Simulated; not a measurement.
# AlTe, PBE: a self-consistent calculation at fixed positions

Program: an electronic-structure code (development build), plane waves with its own PAW datasets. The cell is a known structure type with other elements put in, at an estimated volume. It was generated, and needn't be a real material.

## Input

Lengths are in Å, energies in eV and positions fractional. Keys for the starting density, mixing and convergence are left out.

```yaml
crystal:
  lattice:
    - [0.0, 3.138296, 3.138296]
    - [3.138296, 0.0, 3.138296]
    - [3.138296, 3.138296, 0.0]
  atoms:
    - { symbol: Al, position: [0.0, 0.0, 0.0] }
    - { symbol: Te, position: [0.25, 0.25, 0.25] }
kpoints:
  mp_grid: { grid: [5, 5, 5], shift: [0.0, 0.0, 0.0] }
magnetization:
  spin_polarized: false
scf:
  occupations: { method: fermi_dirac }
  lower_state_search: "off"
hamiltonian:
  pseudopotentials: { kind: paw }
  xc: pbe
basis:
  ecutwfc: 420
```

## Result

- Free energy: -7517.3015 eV per cell, -3758.6508 eV per atom (its zero depends on the PAW datasets)
- Energy extrapolated to zero smearing: -7517.2634 eV per cell
- Valence electrons: 19
- k-points at the start of the run: 10
- Spin: not polarised

Electrons near each atom are the smooth valence density's integral over a sphere (radii in Å: Al 1.40, Te 1.40). The spheres may overlap, only waves up to 11 Å⁻¹ are summed, and the values aren't ionic charges.

| Atom | Electrons |
|---|---|
| Al 1 | 1.97 |
| Te 2 | 14.18 |

Long-wave Fourier components of the smooth valence density, as its integral over the cell times exp(-iG·r), in electrons:

| h k l | d, Å | Re | Im |
|---|---|---|---|
| 0 0 1 | 3.624 | 0.87 | -10.8 |
| 0 1 0 | 3.624 | 0.87 | -10.8 |
| 1 0 0 | 3.624 | 0.87 | -10.8 |
| 1 1 1 | 3.624 | 0.87 | 10.8 |
| 0 1 1 | 3.138 | -9.18 | 0.00 |
| 1 0 1 | 3.138 | -9.18 | 0.00 |
| 1 1 0 | 3.138 | -9.18 | 0.00 |
| 0 1 -1 | 2.219 | 6.82 | 0.00 |
| 1 0 -1 | 2.219 | 6.82 | 0.00 |
| 1 1 2 | 2.219 | 6.82 | 0.00 |
| 1 -1 0 | 2.219 | 6.82 | 0.00 |
| 1 2 1 | 2.219 | 6.82 | 0.00 |
| 2 1 1 | 2.219 | 6.82 | 0.00 |
| 0 1 2 | 1.893 | -0.17 | 5.49 |

This state isn't known to be the ground state.
